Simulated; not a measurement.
# HgN2Cl2Sc3SnB, a composed functional: a self-consistent calculation at fixed positions

Program: an electronic-structure code (development build), plane waves with its own PAW datasets. The cell is a stack of two films. It was generated, and needn't be a real material.

## Input

Lengths are in Å, energies in eV and positions fractional. Keys for the starting density, mixing and convergence are left out.

```yaml
crystal:
  lattice:
    - [4.480713, 0.134535, 0.16462]
    - [-0.160748, -5.20436, -0.052107]
    - [0.406886, 0.107789, 10.508016]
  atoms:
    - { symbol: Hg, position: [0.471119, 0.017547, 0.273361] }
    - { symbol: "N", position: [0.549889, 0.679001, 0.426371] }
    - { symbol: "N", position: [0.55238, 0.16821, 0.140251] }
    - { symbol: Cl, position: [0.019035, 0.229947, 0.434545] }
    - { symbol: Cl, position: [0.089688, 0.728117, 0.12309] }
    - { symbol: Sc, position: [0.838387, 0.253979, 0.667281] }
    - { symbol: Sc, position: [0.330922, 0.75096, 0.677404] }
    - { symbol: Sc, position: [0.793675, 0.715958, 0.876279] }
    - { symbol: Sn, position: [0.22759, 0.268129, 0.85814] }
    - { symbol: B, position: [0.806181, 0.802914, 0.668066] }
kpoints:
  mp_grid: { grid: [4, 4, 2], shift: [0.0, 0.5, 0.5] }
magnetization:
  spin_polarized: false
scf:
  occupations: { method: fermi_dirac }
  lower_state_search: "off"
hamiltonian:
  pseudopotentials: { kind: paw }
  xc:
    exchange: { pbe: { weight: 1.0, kappa: 0.867, mu: 0.1453 } }
    correlation: lyp
basis:
  ecutwfc: 420
```

## Result

- Free energy: -29011.8604 eV per cell, -2901.1860 eV per atom (its zero depends on the PAW datasets)
- Energy extrapolated to zero smearing: -29011.6587 eV per cell
- Valence electrons: 94
- k-points at the start of the run: 16
- Spin: not polarised

Electrons near each atom are the smooth valence density's integral over a sphere (radii in Å: Hg 1.40, N 1.02, Cl 1.28, Sc 1.40, Sn 1.40, B 1.15). The spheres may overlap, only waves up to 11 Å⁻¹ are summed, and the values aren't ionic charges.

| Atom | Electrons |
|---|---|
| Hg 1 | 19.26 |
| N 2 | 4.20 |
| N 3 | 5.01 |
| Cl 4 | 6.14 |
| Cl 5 | 6.09 |
| Sc 6 | 9.55 |
| Sc 7 | 9.66 |
| Sc 8 | 9.43 |
| Sn 9 | 12.26 |
| B 10 | 2.74 |

Long-wave Fourier components of the smooth valence density, as its integral over the cell times exp(-iG·r), in electrons:

| h k l | d, Å | Re | Im |
|---|---|---|---|
| 0 0 1 | 10.485 | -0.80 | 6.08 |
| 0 0 2 | 5.242 | -23.8 | 5.84 |
| 0 1 0 | 5.197 | 14.2 | -2.18 |
| 0 1 -1 | 4.688 | -2.02 | 19.3 |
| 0 1 1 | 4.625 | -3.58 | -16.5 |
| 1 0 0 | 4.465 | -9.03 | -4.27 |
| 1 0 1 | 4.223 | 1.43 | 14.6 |
| 1 0 -1 | 4.002 | 5.28 | -21.3 |
| 0 1 -2 | 3.722 | -20.0 | 2.71 |
| 0 1 2 | 3.660 | -9.17 | 0.42 |
| 1 0 2 | 3.531 | 17.2 | 2.55 |
| 0 0 3 | 3.495 | 0.20 | 6.98 |
| 1 -1 0 | 3.491 | -10.6 | 3.04 |
| 1 -1 1 | 3.384 | -1.12 | 3.88 |

This state isn't known to be the ground state.
